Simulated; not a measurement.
# Hf2Si2Se2, HSE06: a self-consistent calculation at fixed positions

Program: an electronic-structure code (development build), plane waves with its own PAW datasets. The cell matches entry 1538433 of the Crystallography Open Database, at 1.043 times its volume per atom.

## Input

Lengths are in Å, energies in eV and positions fractional. Keys for the starting density, mixing and convergence are left out.

```yaml
crystal:
  lattice:
    - [3.681517, 0.0, 0.0]
    - [0.0, 3.681517, 0.0]
    - [0.0, 0.0, 8.438077]
  atoms:
    - { symbol: Hf, position: [0.0, 0.5, 0.259] }
    - { symbol: Hf, position: [0.5, 0.0, 0.741] }
    - { symbol: Si, position: [0.0, 0.0, 0.0] }
    - { symbol: Si, position: [0.5, 0.5, 0.0] }
    - { symbol: Se, position: [0.0, 0.5, 0.615] }
    - { symbol: Se, position: [0.5, 0.0, 0.385] }
kpoints:
  mp_grid: { grid: [3, 3, 1], shift: [0, 0, 0] }
magnetization:
  spin_polarized: false
scf:
  occupations: { method: fermi_dirac }
hamiltonian:
  pseudopotentials: { kind: paw }
  xc: hse06
basis:
  ecutwfc: 420
```

## Result

The hybrid ran on the mesh above. Its free energy and density were then corrected to a 5×5×2 mesh, by adding the change that a PBE run showed between the two meshes.

- Free energy: -43663.2355 eV per cell, -7277.2059 eV per atom (its zero depends on the PAW datasets)
- Valence electrons: 92
- k-points at the start of the run: 3
- Spin: not polarised

Electrons near each atom are the smooth valence density's integral over a sphere (radii in Å: Hf 1.40, Si 1.40, Se 1.40). The spheres may overlap, only waves up to 11 Å⁻¹ are summed, and the values aren't ionic charges.

| Atom | Electrons |
|---|---|
| Hf 1 | 23.83 |
| Hf 2 | 23.83 |
| Si 3 | 3.46 |
| Si 4 | 3.46 |
| Se 5 | 15.19 |
| Se 6 | 15.19 |

Long-wave Fourier components of the smooth valence density, as its integral over the cell times exp(-iG·r), in electrons:

| h k l | d, Å | Re | Im |
|---|---|---|---|
| 0 0 1 | 8.438 | -18.5 | 0.00 |
| 0 0 2 | 4.219 | -33.6 | 0.00 |
| 0 1 1 | 3.374 | 0.00 | 21.6 |
| 0 1 -1 | 3.374 | 0.00 | -21.6 |
| 1 0 1 | 3.374 | 0.00 | -21.6 |
| 1 0 -1 | 3.374 | 0.00 | 21.6 |
| 0 0 3 | 2.813 | 18.8 | 0.00 |
| 0 1 2 | 2.774 | 0.00 | 16.9 |
| 0 1 -2 | 2.774 | 0.00 | -16.9 |
| 1 0 2 | 2.774 | 0.00 | -16.9 |
| 1 0 -2 | 2.774 | 0.00 | 16.9 |
| 1 1 0 | 2.603 | -49.6 | 0.00 |
| 1 -1 0 | 2.603 | -49.6 | 0.00 |
| 1 1 1 | 2.487 | 17.0 | 0.00 |

This state isn't known to be the ground state.
